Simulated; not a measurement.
# LiOs2F6Cl, a composed functional: a self-consistent calculation at fixed positions

Program: an electronic-structure code (development build), plane waves with its own PAW datasets. The cell is a known structure type with other elements put in, at an estimated volume. It was generated, and needn't be a real material.

## Input

Lengths are in Å, energies in eV and positions fractional. Keys for the starting density, mixing and convergence are left out.

```yaml
crystal:
  lattice:
    - [5.399069, 0.0, 0.0]
    - [-2.699535, 4.675734, 0.0]
    - [0.0, 0.0, 7.576321]
  atoms:
    - { symbol: Li, position: [0.0, 0.0, 0.0] }
    - { symbol: Os, position: [0.3333, 0.6667, 0.0] }
    - { symbol: Os, position: [0.6667, 0.3333, 0.0] }
    - { symbol: F, position: [0.0, 0.63615, 0.1334] }
    - { symbol: F, position: [0.36385, 0.36385, 0.1334] }
    - { symbol: F, position: [0.63615, 0.0, 0.1334] }
    - { symbol: F, position: [0.36385, 0.0, 0.8666] }
    - { symbol: F, position: [0.63615, 0.63615, 0.8666] }
    - { symbol: F, position: [0.0, 0.36385, 0.8666] }
    - { symbol: Cl, position: [0.0, 0.0, 0.5] }
kpoints:
  mp_grid: { grid: [2, 2, 1], shift: [0, 0, 0] }
magnetization:
  spin_polarized: false
scf:
  occupations: { method: fermi_dirac }
hamiltonian:
  pseudopotentials: { kind: paw }
  xc:
    exchange: pbe
    correlation: pbe
    exx: [{ coeff: 0.27, omega: 0.903 }, { coeff: 0.078 }]
basis:
  ecutwfc: 420
```

## Result

The hybrid ran on the mesh above. Its free energy and density were then corrected to a 4×4×3 mesh, by adding the change that a PBE run showed between the two meshes.

- Free energy: -28896.1336 eV per cell, -2889.6134 eV per atom (its zero depends on the PAW datasets)
- Valence electrons: 84
- k-points at the start of the run: 3
- Spin: not polarised

Electrons near each atom are the smooth valence density's integral over a sphere (radii in Å: Li 1.40, Os 1.40, F 0.96, Cl 1.28). The spheres may overlap, only waves up to 11 Å⁻¹ are summed, and the values aren't ionic charges.

| Atom | Electrons |
|---|---|
| Li 1 | 2.68 |
| Os 2 | 15.27 |
| Os 3 | 15.27 |
| F 4 | 6.80 |
| F 5 | 6.80 |
| F 6 | 6.80 |
| F 7 | 6.80 |
| F 8 | 6.80 |
| F 9 | 6.80 |
| Cl 10 | 6.02 |

Long-wave Fourier components of the smooth valence density, as its integral over the cell times exp(-iG·r), in electrons:

| h k l | d, Å | Re | Im |
|---|---|---|---|
| 0 0 1 | 7.576 | 51.5 | 0.00 |
| 0 1 0 | 4.676 | -8.58 | 0.00 |
| 1 0 0 | 4.676 | -8.58 | 0.00 |
| 1 -1 0 | 4.676 | -8.60 | 0.00 |
| 1 0 1 | 3.979 | -16.5 | 0.00 |
| 1 0 -1 | 3.979 | -16.5 | 0.00 |
| 0 1 1 | 3.979 | -16.5 | 0.00 |
| 0 1 -1 | 3.979 | -16.5 | 0.00 |
| 1 -1 1 | 3.979 | -16.5 | 0.00 |
| 1 -1 -1 | 3.979 | -16.5 | 0.00 |
| 0 0 2 | 3.788 | 24.7 | 0.00 |
| 0 1 2 | 2.943 | -3.42 | 0.00 |
| 0 1 -2 | 2.943 | -3.42 | 0.00 |
| 1 0 2 | 2.943 | -3.42 | 0.00 |

This state isn't known to be the ground state.
